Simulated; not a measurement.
# Tl2Ba3Cl2O5, PBE: a self-consistent calculation at fixed positions

Program: an electronic-structure code (development build), plane waves with its own PAW datasets. The cell matches entry 1001756 of the Crystallography Open Database, at 1.034 times its volume per atom.

## Input

Lengths are in Å, energies in eV and positions fractional. Keys for the starting density, mixing and convergence are left out.

```yaml
crystal:
  lattice:
    - [0.0, 4.398005, 0.0]
    - [4.398005, 0.0, 0.0]
    - [2.199003, 2.199003, -12.823765]
  atoms:
    - { symbol: Tl, position: [0.5828, 0.5828, 0.8344] }
    - { symbol: Tl, position: [0.4172, 0.4172, 0.1656] }
    - { symbol: Ba, position: [0.0, 0.0, 0.0] }
    - { symbol: Ba, position: [0.1643, 0.1643, 0.6714] }
    - { symbol: Ba, position: [0.8357, 0.8357, 0.3286] }
    - { symbol: Cl, position: [0.7095, 0.7095, 0.581] }
    - { symbol: Cl, position: [0.2905, 0.2905, 0.419] }
    - { symbol: O, position: [0.5, 0.5, 0.0] }
    - { symbol: O, position: [0.5907, 0.0907, 0.8186] }
    - { symbol: O, position: [0.0907, 0.5907, 0.8186] }
    - { symbol: O, position: [0.4093, 0.9093, 0.1814] }
    - { symbol: O, position: [0.9093, 0.4093, 0.1814] }
kpoints:
  mp_grid: { grid: [4, 4, 2], shift: [0.0, 0.0, 0.0] }
magnetization:
  spin_polarized: false
scf:
  occupations: { method: fermi_dirac }
  lower_state_search: "off"
hamiltonian:
  pseudopotentials: { kind: paw }
  xc: pbe
basis:
  ecutwfc: 420
```

## Result

- Free energy: -45742.1838 eV per cell, -3811.8487 eV per atom (its zero depends on the PAW datasets)
- Energy extrapolated to zero smearing: -45742.1750 eV per cell
- Valence electrons: 100
- k-points at the start of the run: 14
- Spin: not polarised

Electrons near each atom are the smooth valence density's integral over a sphere (radii in Å: Tl 1.40, Ba 1.40, Cl 1.28, O 0.95). The spheres may overlap, only waves up to 11 Å⁻¹ are summed, and the values aren't ionic charges.

| Atom | Electrons |
|---|---|
| Tl 1 | 11.43 |
| Tl 2 | 11.43 |
| Ba 3 | 7.29 |
| Ba 4 | 7.33 |
| Ba 5 | 7.33 |
| Cl 6 | 6.23 |
| Cl 7 | 6.23 |
| O 8 | 5.63 |
| O 9 | 5.57 |
| O 10 | 5.57 |
| O 11 | 5.57 |
| O 12 | 5.57 |

Long-wave Fourier components of the smooth valence density, as its integral over the cell times exp(-iG·r), in electrons:

| h k l | d, Å | Re | Im |
|---|---|---|---|
| 0 0 1 | 12.824 | 17.2 | 0.00 |
| 0 0 2 | 6.412 | -14.4 | 0.00 |
| 0 1 0 | 4.335 | -12.5 | 0.00 |
| 0 1 1 | 4.335 | -12.5 | 0.00 |
| 1 0 0 | 4.335 | -12.5 | 0.00 |
| 1 0 1 | 4.335 | -12.5 | 0.00 |
| 0 0 3 | 4.275 | -17.3 | 0.00 |
| 0 1 2 | 3.911 | -3.87 | 0.00 |
| 0 1 -1 | 3.911 | -3.87 | 0.00 |
| 1 0 2 | 3.911 | -3.87 | 0.00 |
| 1 0 -1 | 3.911 | -3.87 | 0.00 |
| 0 1 3 | 3.339 | 8.03 | 0.00 |
| 0 1 -2 | 3.339 | 8.03 | 0.00 |
| 1 0 3 | 3.339 | 8.03 | 0.00 |

This state isn't known to be the ground state.
